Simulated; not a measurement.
# Pd2Th4, r2SCAN with spin-orbit coupling: a self-consistent calculation at fixed positions

Program: an electronic-structure code (development build), plane waves with its own PAW datasets. The cell matches entry 2310191 of the Crystallography Open Database, at 1.026 times its volume per atom.

## Input

Lengths are in Å, energies in eV and positions fractional. Keys for the starting density, mixing and convergence are left out.

```yaml
crystal:
  lattice:
    - [0.0, 0.0, 5.97995]
    - [3.695871, -3.695871, 2.989975]
    - [3.695871, 3.695871, -2.989975]
  atoms:
    - { symbol: Pd, position: [0.25, 0.0, 0.0] }
    - { symbol: Pd, position: [0.75, 0.0, 0.0] }
    - { symbol: Th, position: [0.66, 0.5, 0.82] }
    - { symbol: Th, position: [0.16, 0.18, 0.5] }
    - { symbol: Th, position: [0.34, 0.5, 0.18] }
    - { symbol: Th, position: [0.84, 0.82, 0.5] }
kpoints:
  mp_grid: { grid: [4, 4, 4], shift: [0.0, 0.5, 0.5] }
magnetization:
  noncollinear: true
  spin_orbit: true
scf:
  occupations: { method: fermi_dirac, width: 0.0695 }
hamiltonian:
  pseudopotentials: { kind: paw_fr }
  xc: r2scan
basis:
  ecutwfc: 500
```

## Result

- Free energy: -66813.5946 eV per cell, -11135.5991 eV per atom (its zero depends on the PAW datasets)
- Energy extrapolated to zero smearing: -66813.5448 eV per cell
- Valence electrons: 84
- k-points at the start of the run: 64 (the crystal's symmetry wasn't imposed)
- Spin: spinor wavefunctions, with every site's spin moment under 0.01 μB

Electrons near each atom are the smooth valence density's integral over a sphere (radii in Å: Pd 1.40, Th 1.40). The spheres may overlap, only waves up to 11 Å⁻¹ are summed, and the values aren't ionic charges.

| Atom | Electrons |
|---|---|
| Pd 1 | 17.39 |
| Pd 2 | 17.39 |
| Th 3 | 8.52 |
| Th 4 | 8.52 |
| Th 5 | 8.52 |
| Th 6 | 8.52 |

Long-wave Fourier components of the smooth valence density, as its integral over the cell times exp(-iG·r), in electrons:

| h k l | d, Å | Re | Im |
|---|---|---|---|
| 0 0 1 | 5.227 | 21.7 | 0.00 |
| 0 1 0 | 5.227 | 21.7 | 0.00 |
| 0 1 1 | 3.696 | 17.7 | 0.00 |
| 0 1 -1 | 3.696 | 17.7 | 0.00 |
| 2 1 -1 | 2.990 | -8.53 | 0.00 |
| 1 0 1 | 2.893 | -10.5 | 0.00 |
| 1 0 -2 | 2.893 | 10.5 | 0.00 |
| 1 1 1 | 2.893 | 10.5 | 0.00 |
| 1 1 -2 | 2.893 | -10.5 | 0.00 |
| 1 2 0 | 2.893 | -10.5 | 0.00 |
| 1 2 -1 | 2.893 | 10.5 | 0.00 |
| 1 -1 0 | 2.893 | 10.5 | 0.00 |
| 1 -1 -1 | 2.893 | -10.5 | 0.00 |
| 0 0 2 | 2.613 | 22.6 | 0.00 |

This state isn't known to be the ground state.
